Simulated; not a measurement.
# HfRu, PBE: a self-consistent calculation at fixed positions

Program: an electronic-structure code (development build), plane waves with its own PAW datasets. The system is an isolated atom, molecule or cluster in a periodic box.

## Input

Lengths are in Å, energies in eV and positions fractional. Keys for the starting density, mixing and convergence are left out.

```yaml
crystal:
  lattice:
    - [11.87052, 0.0, 0.0]
    - [0.0, 15.421669, 0.0]
    - [0.0, 0.0, 13.487174]
  atoms:
    - { symbol: Hf, position: [0.544473641, 0.64115367, 0.588920267], spin: 2.0 }
    - { symbol: Ru, position: [0.455526359, 0.35884633, 0.411079733], spin: 4.0 }
kpoints:
  mp_grid: { grid: [1, 1, 1], shift: [0.0, 0.0, 0.0] }
magnetization:
  spin_polarized: true
scf:
  occupations: { method: fermi_dirac }
hamiltonian:
  pseudopotentials: { kind: paw }
  xc: pbe
basis:
  ecutwfc: 420
```

## Result

- Free energy: -21587.0185 eV per cell, -10793.5093 eV per atom (its zero depends on the PAW datasets)
- Energy extrapolated to zero smearing: -21586.9289 eV per cell
- Valence electrons: 42
- k-points at the start of the run: 1
- Spin: collinear
- Total spin moment of the cell: about 5.8 μB

Electrons near each atom are the smooth valence density's integral over a sphere (radii in Å: Hf 1.40, Ru 1.40). The spheres may overlap, only waves up to 11 Å⁻¹ are summed, and the values aren't ionic charges. The spin moments are the program's own, from other spheres that don't overlap.

| Atom | Electrons | Spin moment, μB |
|---|---|---|
| Hf 1 | 23.66 | 1.81 |
| Ru 2 | 14.47 | 3.67 |

Long-wave Fourier components of the smooth valence density, as its integral over the cell times exp(-iG·r), in electrons:

| h k l | d, Å | Re | Im |
|---|---|---|---|
| 0 1 0 | 15.422 | -26.0 | 7.52 |
| 0 0 1 | 13.487 | -34.6 | 5.12 |
| 1 0 0 | 11.870 | -38.9 | 2.65 |
| 0 1 1 | 10.152 | 5.01 | -9.44 |
| 0 1 -1 | 10.152 | 37.9 | -3.07 |
| 1 1 0 | 9.407 | 15.6 | -8.71 |
| 1 -1 0 | 9.407 | 32.6 | 5.41 |
| 1 0 1 | 8.911 | 26.4 | -7.02 |
| 1 0 -1 | 8.911 | 37.9 | 2.60 |
| 1 1 1 | 7.715 | 5.91 | 9.19 |
| 1 1 -1 | 7.715 | -31.7 | 5.32 |
| 1 -1 1 | 7.715 | -38.6 | -0.46 |
| 1 -1 -1 | 7.715 | -15.2 | -8.57 |
| 0 2 0 | 7.711 | -7.76 | -9.11 |

A later search on this cell and these settings reached a state 8.4 meV per atom lower, so the state above isn't the ground state.
